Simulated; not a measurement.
# Ni2Cr4O8, PBE +U: a self-consistent calculation at fixed positions

Program: an electronic-structure code (development build), plane waves with its own PAW datasets. The cell matches entry 2009226 of the Crystallography Open Database, at 0.964 times its volume per atom.

## Input

Lengths are in Å, energies in eV and positions fractional. Keys for the starting density, mixing and convergence are left out.

```yaml
crystal:
  lattice:
    - [0.0, 4.10476818, 4.10476818]
    - [4.10476818, 0.0, 4.10476818]
    - [4.10476818, 4.10476818, 0.0]
  atoms:
    - { symbol: Ni, position: [0.375, 0.375, 0.375] }
    - { symbol: Ni, position: [0.625, 0.625, 0.625] }
    - { symbol: Cr, position: [0.0, 0.0, 0.5] }
    - { symbol: Cr, position: [0.0, 0.5, 0.0] }
    - { symbol: Cr, position: [0.0, 0.0, 0.0] }
    - { symbol: Cr, position: [0.5, 0.0, 0.0] }
    - { symbol: O, position: [0.2386, 0.2385, 0.2385] }
    - { symbol: O, position: [0.2156, 0.7615, 0.7614] }
    - { symbol: O, position: [0.2385, 0.2386, 0.7844] }
    - { symbol: O, position: [0.7615, 0.2156, 0.7615] }
    - { symbol: O, position: [0.7844, 0.2385, 0.2385] }
    - { symbol: O, position: [0.7615, 0.7614, 0.7615] }
    - { symbol: O, position: [0.2385, 0.7844, 0.2386] }
    - { symbol: O, position: [0.7614, 0.7615, 0.2156] }
kpoints:
  mp_grid: { grid: [4, 4, 4], shift: [0.0, 0.0, 0.0] }
magnetization:
  spin_polarized: true
scf:
  occupations: { method: fermi_dirac }
hamiltonian:
  pseudopotentials: { kind: paw }
  xc: pbe
  hubbard:
    projectors: all-electron-ortho-atomic
    sites: [{ species: Cr, l: d, u_eff: 4.48 }]
basis:
  ecutwfc: 420
```

## Result

- Free energy: -29721.6612 eV per cell, -2122.9758 eV per atom (its zero depends on the PAW datasets)
- Energy extrapolated to zero smearing: -29721.5333 eV per cell
- Valence electrons: 140
- k-points at the start of the run: 13
- Spin: collinear
- Total spin moment of the cell: about 8.0 μB

Electrons near each atom are the smooth valence density's integral over a sphere (radii in Å: Ni 1.38, Cr 1.40, O 0.95). The spheres may overlap, only waves up to 11 Å⁻¹ are summed, and the values aren't ionic charges. The spin moments are the program's own, from other spheres that don't overlap.

| Atom | Electrons | Spin moment, μB |
|---|---|---|
| Ni 1 | 17.88 | -1.44 |
| Ni 2 | 17.88 | -1.44 |
| Cr 3 | 14.36 | 2.44 |
| Cr 4 | 14.36 | 2.44 |
| Cr 5 | 14.36 | 2.44 |
| Cr 6 | 14.36 | 2.44 |
| O 7 | 5.81 | -0.11 |
| O 8 | 5.81 | -0.11 |
| O 9 | 5.81 | -0.11 |
| O 10 | 5.81 | -0.11 |
| O 11 | 5.81 | -0.11 |
| O 12 | 5.81 | -0.11 |
| O 13 | 5.81 | -0.11 |
| O 14 | 5.81 | -0.11 |

Long-wave Fourier components of the smooth valence density, as its integral over the cell times exp(-iG·r), in electrons:

| h k l | d, Å | Re | Im |
|---|---|---|---|
| 0 0 1 | 4.740 | 5.42 | 0.00 |
| 0 1 0 | 4.740 | 5.42 | 0.00 |
| 1 0 0 | 4.740 | 5.42 | 0.00 |
| 1 1 1 | 4.740 | -5.42 | 0.00 |
| 0 1 -1 | 2.902 | 27.2 | 0.00 |
| 1 0 -1 | 2.902 | 27.2 | 0.00 |
| 1 1 2 | 2.902 | -27.2 | 0.00 |
| 1 2 1 | 2.902 | -27.2 | 0.00 |
| 1 -1 0 | 2.902 | 27.2 | 0.00 |
| 2 1 1 | 2.902 | -27.2 | 0.00 |
| 0 1 2 | 2.475 | 32.3 | 0.00 |
| 0 2 1 | 2.475 | 32.3 | 0.00 |
| 1 0 2 | 2.475 | 32.3 | 0.00 |
| 1 1 -1 | 2.475 | -32.3 | 0.00 |

This state isn't known to be the ground state.
